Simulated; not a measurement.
# S6Tl2P2, PBE with spin-orbit coupling: a self-consistent calculation at fixed positions

Program: an electronic-structure code (development build), plane waves with its own PAW datasets. The cell is a crystal's, with a point defect. It was generated, and needn't be a real material. It carries a charge of -2 e.

## Input

Lengths are in Å, energies in eV and positions fractional. Keys for the starting density, mixing and convergence are left out.

```yaml
crystal:
  lattice:
    - [-0.058402, 6.752407, -0.033393]
    - [3.97946, -3.43166, 4.459174]
    - [3.956447, 3.364445, -4.490297]
  atoms:
    - { symbol: S, position: [0.492898, 0.303339, 0.317059] }
    - { symbol: Tl, position: [0.511897, 0.694503, 0.684938] }
    - { symbol: P, position: [0.339893, 0.330924, 0.65557] }
    - { symbol: P, position: [0.659025, 0.673694, 0.330409] }
    - { symbol: Tl, position: [0.996018, 0.730327, 0.734741] }
    - { symbol: S, position: [0.976807, 0.248013, 0.256092] }
    - { symbol: S, position: [0.471271, 0.223766, 0.781978] }
    - { symbol: S, position: [0.969227, 0.228142, 0.797625] }
    - { symbol: S, position: [0.531143, 0.772192, 0.21996] }
    - { symbol: S, position: [0.018833, 0.770029, 0.229982] }
kpoints:
  mp_grid: { grid: [4, 3, 3], shift: [0.5, 0.0, 0.5] }
magnetization:
  noncollinear: true
  spin_orbit: true
scf:
  occupations: { method: fermi_dirac }
hamiltonian:
  pseudopotentials: { kind: paw_fr }
  xc: pbe
total_charge: -2
basis:
  ecutwfc: 420
```

## Result

- Free energy: -29864.8685 eV per cell, -2986.4868 eV per atom (its zero depends on the PAW datasets)
- Energy extrapolated to zero smearing: -29864.7377 eV per cell
- Valence electrons: 74
- k-points at the start of the run: 18
- Spin: spinor wavefunctions, with every site's spin moment under 0.01 μB

Electrons near each atom are the smooth valence density's integral over a sphere (radii in Å: S 1.32, Tl 1.40, P 1.39). The spheres may overlap, only waves up to 11 Å⁻¹ are summed, and the values aren't ionic charges.

| Atom | Electrons |
|---|---|
| S 1 | 5.62 |
| Tl 2 | 12.02 |
| P 3 | 6.08 |
| P 4 | 6.26 |
| Tl 5 | 11.23 |
| S 6 | 5.02 |
| S 7 | 5.50 |
| S 8 | 5.46 |
| S 9 | 5.69 |
| S 10 | 5.52 |

Long-wave Fourier components of the smooth valence density, as the integral over the cell of the density times exp(-iG·r), in electrons:

| h k l | d, Å | Re | Im |
|---|---|---|---|
| 0 0 1 | 5.951 | -7.50 | 10.8 |
| 0 1 0 | 5.904 | -7.34 | 11.2 |
| 1 -1 1 | 5.408 | -3.01 | 0.79 |
| 1 0 0 | 5.357 | -3.57 | 1.91 |
| 1 -1 0 | 5.186 | 11.3 | -0.12 |
| 1 0 1 | 5.099 | 11.5 | 0.08 |
| 0 1 -1 | 4.458 | 8.57 | -0.42 |
| 0 1 1 | 3.967 | -1.08 | -5.59 |
| 1 -2 1 | 3.385 | -0.09 | -0.47 |
| 1 -1 2 | 3.377 | 1.35 | 0.29 |
| 1 0 -1 | 3.377 | 1.93 | -0.27 |
| 2 -1 1 | 3.376 | 13.0 | 0.85 |
| 1 1 0 | 3.335 | -0.09 | 0.19 |
| 1 -1 -1 | 3.217 | -5.43 | -1.59 |

A later search on this cell and these settings reached a state 9.7 meV per atom lower, so the state above isn't the ground state.
